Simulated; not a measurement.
# ReRh2O6Ca, a composed functional: a self-consistent calculation at fixed positions

Program: an electronic-structure code (development build), plane waves with its own PAW datasets. The cell is a known structure type with other elements put in, at an estimated volume. It was generated, and needn't be a real material.

## Input

Lengths are in Å, energies in eV and positions fractional. Keys for the starting density, mixing and convergence are left out.

```yaml
crystal:
  lattice:
    - [0.0, 5.1968009, 0.0]
    - [5.1968009, 0.0, 0.0]
    - [2.59840045, 2.59840045, -3.69084713]
  atoms:
    - { symbol: Re, position: [0.0, 0.0, 0.0] }
    - { symbol: Rh, position: [0.75, 0.25, 0.5] }
    - { symbol: Rh, position: [0.25, 0.75, 0.5] }
    - { symbol: O, position: [0.257, 0.212, 0.0] }
    - { symbol: O, position: [0.212, 0.743, 0.0] }
    - { symbol: O, position: [0.743, 0.788, 0.0] }
    - { symbol: O, position: [0.788, 0.257, 0.0] }
    - { symbol: O, position: [0.231, 0.231, 0.538] }
    - { symbol: O, position: [0.769, 0.769, 0.462] }
    - { symbol: Ca, position: [0.5, 0.5, 0.0] }
kpoints:
  mp_grid: { grid: [4, 4, 5], shift: [0.5, 0.5, 0.0] }
magnetization:
  spin_polarized: false
scf:
  occupations: { method: fermi_dirac }
  lower_state_search: "off"
hamiltonian:
  pseudopotentials: { kind: paw }
  xc: { exchange: { rpbe: 0.17, slater: 0.83 }, correlation: pbesol }
basis:
  ecutwfc: 420
```

## Result

- Free energy: -28200.3687 eV per cell, -2820.0369 eV per atom (its zero depends on the PAW datasets)
- Energy extrapolated to zero smearing: -28200.1365 eV per cell
- Valence electrons: 95
- k-points at the start of the run: 40
- Spin: not polarised

Electrons near each atom are the smooth valence density's integral over a sphere (radii in Å: Re 1.40, Rh 1.40, O 0.95, Ca 1.40). The spheres may overlap, only waves up to 11 Å⁻¹ are summed, and the values aren't ionic charges.

| Atom | Electrons |
|---|---|
| Re 1 | 17.69 |
| Rh 2 | 15.73 |
| Rh 3 | 15.73 |
| O 4 | 5.88 |
| O 5 | 5.88 |
| O 6 | 5.88 |
| O 7 | 5.88 |
| O 8 | 5.90 |
| O 9 | 5.90 |
| Ca 10 | 10.31 |

Long-wave Fourier components of the smooth valence density, as its integral over the cell times exp(-iG·r), in electrons:

| h k l | d, Å | Re | Im |
|---|---|---|---|
| 0 1 0 | 4.249 | 6.42 | 0.00 |
| 1 0 0 | 4.249 | 6.42 | 0.00 |
| 0 1 1 | 4.249 | 6.42 | 0.00 |
| 1 0 1 | 4.249 | 6.42 | 0.00 |
| 0 0 1 | 3.691 | 1.99 | 0.00 |
| 1 1 1 | 3.675 | 1.50 | 0.00 |
| 1 -1 0 | 3.675 | 1.50 | 0.00 |
| 1 1 0 | 2.604 | 22.7 | 0.00 |
| 1 -1 1 | 2.604 | 22.7 | 0.00 |
| 1 -1 -1 | 2.604 | 22.7 | 0.00 |
| 1 1 2 | 2.604 | 22.7 | 0.00 |
| 0 2 1 | 2.598 | 23.5 | 0.00 |
| 2 0 1 | 2.598 | 23.5 | 0.00 |
| 0 1 -1 | 2.224 | 0.19 | 0.00 |

This state isn't known to be the ground state.
